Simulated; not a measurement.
# Eu4H8, PBE: a self-consistent calculation at fixed positions

Program: an electronic-structure code (development build), plane waves with its own PAW datasets. The cell is disordered. It was generated, and needn't be a real material.

## Input

Lengths are in Å, energies in eV and positions fractional. Keys for the starting density, mixing and convergence are left out.

```yaml
crystal:
  lattice:
    - [5.766983, -0.571545, 0.274203]
    - [0.115751, 5.680944, 0.434284]
    - [-1.051705, -0.536356, 5.45428]
  atoms:
    - { symbol: Eu, position: [0.769838, 0.756383, 0.402388] }
    - { symbol: Eu, position: [0.200018, 0.197233, 0.644517] }
    - { symbol: Eu, position: [0.774484, 0.358086, 0.831788] }
    - { symbol: Eu, position: [0.460971, 0.209915, 0.212671] }
    - { symbol: H, position: [0.923937, 0.097184, 0.196834] }
    - { symbol: H, position: [0.465186, 0.602317, 0.804935] }
    - { symbol: H, position: [0.108871, 0.642711, 0.658207] }
    - { symbol: H, position: [0.16586, 0.895434, 0.249173] }
    - { symbol: H, position: [0.280376, 0.840956, 0.46268] }
    - { symbol: H, position: [0.398386, 0.77819, 0.135243] }
    - { symbol: H, position: [0.785858, 0.808606, 0.884023] }
    - { symbol: H, position: [0.052639, 0.310123, 0.197826] }
kpoints:
  mp_grid: { grid: [3, 3, 3], shift: [0.5, 0.5, 0.0] }
magnetization:
  spin_polarized: false
scf:
  occupations: { method: fermi_dirac }
  lower_state_search: "off"
hamiltonian:
  pseudopotentials: { kind: paw }
  xc: pbe
basis:
  ecutwfc: 420
```

## Result

- Free energy: -35162.5133 eV per cell, -2930.2094 eV per atom (its zero depends on the PAW datasets)
- Energy extrapolated to zero smearing: -35161.0457 eV per cell
- Valence electrons: 76
- k-points at the start of the run: 14
- Spin: not polarised

Electrons near each atom are the smooth valence density's integral over a sphere (radii in Å: Eu 1.40, H 0.66). The spheres may overlap, only waves up to 11 Å⁻¹ are summed, and the values aren't ionic charges.

| Atom | Electrons |
|---|---|
| Eu 1 | 14.71 |
| Eu 2 | 14.85 |
| Eu 3 | 14.85 |
| Eu 4 | 14.87 |
| H 5 | 0.56 |
| H 6 | 0.54 |
| H 7 | 0.57 |
| H 8 | 0.54 |
| H 9 | 0.55 |
| H 10 | 0.57 |
| H 11 | 0.55 |
| H 12 | 0.59 |

Long-wave Fourier components of the smooth valence density, as its integral over the cell times exp(-iG·r), in electrons:

| h k l | d, Å | Re | Im |
|---|---|---|---|
| 1 0 0 | 5.734 | -4.27 | 9.09 |
| 0 1 0 | 5.679 | 0.55 | -20.8 |
| 0 0 1 | 5.529 | -9.01 | 0.39 |
| 1 0 -1 | 4.276 | -7.40 | -10.2 |
| 1 -1 0 | 4.203 | 13.1 | -17.9 |
| 0 1 -1 | 4.033 | -16.9 | -1.16 |
| 0 1 1 | 3.893 | 5.26 | -18.4 |
| 1 1 0 | 3.885 | -16.6 | -4.69 |
| 1 0 1 | 3.737 | -3.91 | 16.5 |
| 1 -1 -1 | 3.469 | -12.8 | 2.21 |
| 1 1 -1 | 3.366 | -3.96 | -8.95 |
| 1 -1 1 | 3.236 | -22.8 | -7.32 |
| 1 1 1 | 3.020 | 32.3 | 9.05 |
| 2 0 0 | 2.867 | -16.6 | 4.41 |

This state isn't known to be the ground state.
